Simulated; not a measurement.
# O2S2LaCu2, r2SCAN with spin-orbit coupling: a self-consistent calculation at fixed positions

Program: an electronic-structure code (development build), plane waves with its own PAW datasets. The cell is a crystal's, with a point defect. It was generated, and needn't be a real material.

## Input

Lengths are in Å, energies in eV and positions fractional. Keys for the starting density, mixing and convergence are left out.

```yaml
crystal:
  lattice:
    - [4.027307, 0.036165, -0.00646]
    - [0.036165, 4.071844, 0.028908]
    - [-0.013769, 0.061614, 8.687008]
  atoms:
    - { symbol: O, position: [0.223727, 0.74816, 0.989813] }
    - { symbol: O, position: [0.747547, 0.245736, 0.000363] }
    - { symbol: S, position: [0.240579, 0.271775, 0.665875] }
    - { symbol: S, position: [0.775817, 0.740234, 0.341312] }
    - { symbol: La, position: [0.24896, 0.264248, 0.150113] }
    - { symbol: Cu, position: [0.215078, 0.743883, 0.509467] }
    - { symbol: Cu, position: [0.748979, 0.243908, 0.511647] }
kpoints:
  mp_grid: { grid: [5, 5, 2], shift: [0.0, 0.5, 0.0] }
magnetization:
  noncollinear: true
  spin_orbit: true
scf:
  occupations: { method: fermi_dirac }
hamiltonian:
  pseudopotentials: { kind: paw_fr }
  xc: r2scan
basis:
  ecutwfc: 500
```

## Result

- Free energy: -22457.5726 eV per cell, -3208.2247 eV per atom (its zero depends on the PAW datasets)
- Energy extrapolated to zero smearing: -22457.4409 eV per cell
- Valence electrons: 73
- k-points at the start of the run: 26
- Spin: spinor wavefunctions, with every site's spin moment under 0.01 μB

Electrons near each atom are the smooth valence density's integral over a sphere (radii in Å: O 0.95, S 1.32, La 1.40, Cu 1.40). The spheres may overlap, only waves up to 11 Å⁻¹ are summed, and the values aren't ionic charges.

| Atom | Electrons |
|---|---|
| O 1 | 5.38 |
| O 2 | 5.42 |
| S 3 | 5.15 |
| S 4 | 5.35 |
| La 5 | 8.20 |
| Cu 6 | 18.42 |
| Cu 7 | 18.35 |

Long-wave Fourier components of the smooth valence density, as its integral over the cell times exp(-iG·r), in electrons:

| h k l | d, Å | Re | Im |
|---|---|---|---|
| 0 0 1 | 8.686 | -24.7 | -4.61 |
| 0 0 2 | 4.343 | 37.6 | -9.49 |
| 0 1 0 | 4.071 | -1.23 | -5.85 |
| 1 0 0 | 4.027 | 5.10 | -5.39 |
| 0 1 1 | 3.707 | 1.56 | -3.14 |
| 0 1 -1 | 3.666 | -1.20 | -3.46 |
| 1 0 -1 | 3.658 | -4.51 | -3.39 |
| 1 0 1 | 3.649 | -1.43 | -3.57 |
| 0 1 2 | 2.991 | -9.02 | 1.83 |
| 1 0 -2 | 2.958 | 10.7 | 1.79 |
| 0 1 -2 | 2.949 | 9.58 | 0.83 |
| 1 0 2 | 2.948 | -3.78 | 1.69 |
| 0 0 3 | 2.895 | -18.5 | 4.98 |
| 1 1 0 | 2.889 | 28.1 | 6.00 |

A later search on this cell and these settings reached a state 98 meV per atom lower, so the state above isn't the ground state.
